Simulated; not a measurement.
# Ag2In2Te4, PBE: a self-consistent calculation at fixed positions

Program: an electronic-structure code (development build), plane waves with its own PAW datasets. The cell is a known structure type with other elements put in, at an estimated volume. It was generated, and needn't be a real material.

## Input

Lengths are in Å, energies in eV and positions fractional. Keys for the starting density, mixing and convergence are left out.

```yaml
crystal:
  lattice:
    - [-4.093886, 4.093886, 3.572936]
    - [4.093886, -4.093886, 3.572936]
    - [4.093886, 4.093886, -3.572936]
  atoms:
    - { symbol: Ag, position: [0.25, 0.25, 0.0] }
    - { symbol: Ag, position: [0.75, 0.75, 0.0] }
    - { symbol: In, position: [0.75, 0.25, 0.5] }
    - { symbol: In, position: [0.25, 0.75, 0.5] }
    - { symbol: Te, position: [0.68, 0.18, 0.86] }
    - { symbol: Te, position: [0.18, 0.32, 0.5] }
    - { symbol: Te, position: [0.32, 0.82, 0.14] }
    - { symbol: Te, position: [0.82, 0.68, 0.5] }
kpoints:
  mp_grid: { grid: [4, 4, 3], shift: [0.5, 0.5, 0.0] }
magnetization:
  spin_polarized: false
scf:
  occupations: { method: fermi_dirac, width: 0.1159 }
  lower_state_search: "off"
hamiltonian:
  pseudopotentials: { kind: paw }
  xc: pbe
basis:
  ecutwfc: 420
```

## Result

- Free energy: -54296.4554 eV per cell, -6787.0569 eV per atom (its zero depends on the PAW datasets)
- Energy extrapolated to zero smearing: -54296.4386 eV per cell
- Valence electrons: 128
- k-points at the start of the run: 16
- Spin: not polarised

Electrons near each atom are the smooth valence density's integral over a sphere (radii in Å: Ag 1.40, In 1.40, Te 1.40). The spheres may overlap, only waves up to 11 Å⁻¹ are summed, and the values aren't ionic charges.

| Atom | Electrons |
|---|---|
| Ag 1 | 17.73 |
| Ag 2 | 17.73 |
| In 3 | 11.54 |
| In 4 | 11.54 |
| Te 5 | 14.13 |
| Te 6 | 14.12 |
| Te 7 | 14.13 |
| Te 8 | 14.12 |

Long-wave Fourier components of the smooth valence density, as its integral over the cell times exp(-iG·r), in electrons:

| h k l | d, Å | Re | Im |
|---|---|---|---|
| 0 0 1 | 5.790 | 2.01 | 0.00 |
| 1 -1 0 | 5.790 | 2.01 | 0.00 |
| 1 -1 1 | 4.094 | 19.0 | 0.00 |
| 1 -1 -1 | 4.094 | 19.0 | 0.00 |
| 1 1 -1 | 3.573 | -2.07 | 0.00 |
| 1 -2 0 | 3.259 | -28.1 | 0.00 |
| 0 1 1 | 3.259 | 28.1 | 0.00 |
| 0 1 -2 | 3.259 | -28.1 | 0.00 |
| 1 0 1 | 3.259 | -28.1 | 0.00 |
| 1 0 -2 | 3.259 | 28.1 | 0.00 |
| 1 -2 1 | 3.259 | 28.1 | 0.00 |
| 2 -1 0 | 3.259 | 28.1 | 0.00 |
| 2 -1 -1 | 3.259 | -28.1 | 0.00 |
| 0 2 -1 | 3.041 | -17.2 | 0.00 |

This state isn't known to be the ground state.
